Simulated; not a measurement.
# O6VCu2H6, a composed functional: a self-consistent calculation at fixed positions

Program: an electronic-structure code (development build), plane waves with its own PAW datasets. The cell is a known structure type with other elements put in, at an estimated volume. It was generated, and needn't be a real material.

## Input

Lengths are in Å, energies in eV and positions fractional. Keys for the starting density, mixing and convergence are left out.

```yaml
crystal:
  lattice:
    - [2.808518, 4.864493, 0.0]
    - [-2.808518, 4.864493, 0.0]
    - [0.0, 0.0, 4.58052]
  atoms:
    - { symbol: O, position: [0.296, 0.727, 0.256] }
    - { symbol: O, position: [0.977, 0.296, 0.256] }
    - { symbol: O, position: [0.727, 0.977, 0.256] }
    - { symbol: O, position: [0.704, 0.273, 0.744] }
    - { symbol: O, position: [0.023, 0.704, 0.744] }
    - { symbol: O, position: [0.273, 0.023, 0.744] }
    - { symbol: V, position: [0.0, 0.0, 0.0] }
    - { symbol: Cu, position: [0.3333, 0.3334, 0.0] }
    - { symbol: Cu, position: [0.6667, 0.6666, 0.0] }
    - { symbol: H, position: [0.346, 0.803, 0.404] }
    - { symbol: H, position: [0.851, 0.346, 0.404] }
    - { symbol: H, position: [0.803, 0.851, 0.404] }
    - { symbol: H, position: [0.654, 0.197, 0.596] }
    - { symbol: H, position: [0.149, 0.654, 0.596] }
    - { symbol: H, position: [0.197, 0.149, 0.596] }
kpoints:
  mp_grid: { grid: [4, 4, 4], shift: [0.0, 0.0, 0.0] }
magnetization:
  spin_polarized: false
scf:
  occupations: { method: fermi_dirac }
  lower_state_search: "off"
hamiltonian:
  pseudopotentials: { kind: paw }
  xc:
    exchange: { pbe: { weight: 1.0, kappa: 0.712, mu: 0.2349 } }
    correlation: { pbe: { weight: 1.0, beta: 0.0766 } }
basis:
  ecutwfc: 420
```

## Result

- Free energy: -19669.4856 eV per cell, -1311.2990 eV per atom (its zero depends on the PAW datasets)
- Energy extrapolated to zero smearing: -19669.3576 eV per cell
- Valence electrons: 93
- k-points at the start of the run: 36
- Spin: not polarised

Electrons near each atom are the smooth valence density's integral over a sphere (radii in Å: O 0.95, V 1.40, Cu 1.40, H 0.66). The spheres may overlap, only waves up to 11 Å⁻¹ are summed, and the values aren't ionic charges.

| Atom | Electrons |
|---|---|
| O 1 | 5.89 |
| O 2 | 5.89 |
| O 3 | 5.89 |
| O 4 | 5.89 |
| O 5 | 5.89 |
| O 6 | 5.89 |
| V 7 | 12.87 |
| Cu 8 | 18.13 |
| Cu 9 | 18.13 |
| H 10 | 1.20 |
| H 11 | 1.20 |
| H 12 | 1.20 |
| H 13 | 1.20 |
| H 14 | 1.20 |
| H 15 | 1.20 |

Long-wave Fourier components of the smooth valence density, as its integral over the cell times exp(-iG·r), in electrons:

| h k l | d, Å | Re | Im |
|---|---|---|---|
| 0 1 0 | 4.864 | 0.21 | 0.00 |
| 1 0 0 | 4.864 | 0.23 | 0.00 |
| 1 1 0 | 4.864 | 0.23 | 0.00 |
| 0 0 1 | 4.580 | 39.0 | 0.00 |
| 0 1 1 | 3.335 | -4.72 | 0.00 |
| 0 1 -1 | 3.335 | -9.32 | 0.00 |
| 1 0 1 | 3.335 | -4.70 | 0.00 |
| 1 0 -1 | 3.335 | -9.30 | 0.00 |
| 1 1 1 | 3.335 | -9.30 | 0.00 |
| 1 1 -1 | 3.335 | -4.70 | 0.00 |
| 1 -1 0 | 2.808 | 23.7 | 0.00 |
| 1 2 0 | 2.808 | 23.7 | 0.00 |
| 2 1 0 | 2.808 | 23.7 | 0.00 |
| 0 2 0 | 2.432 | -13.7 | 0.00 |

This state isn't known to be the ground state.
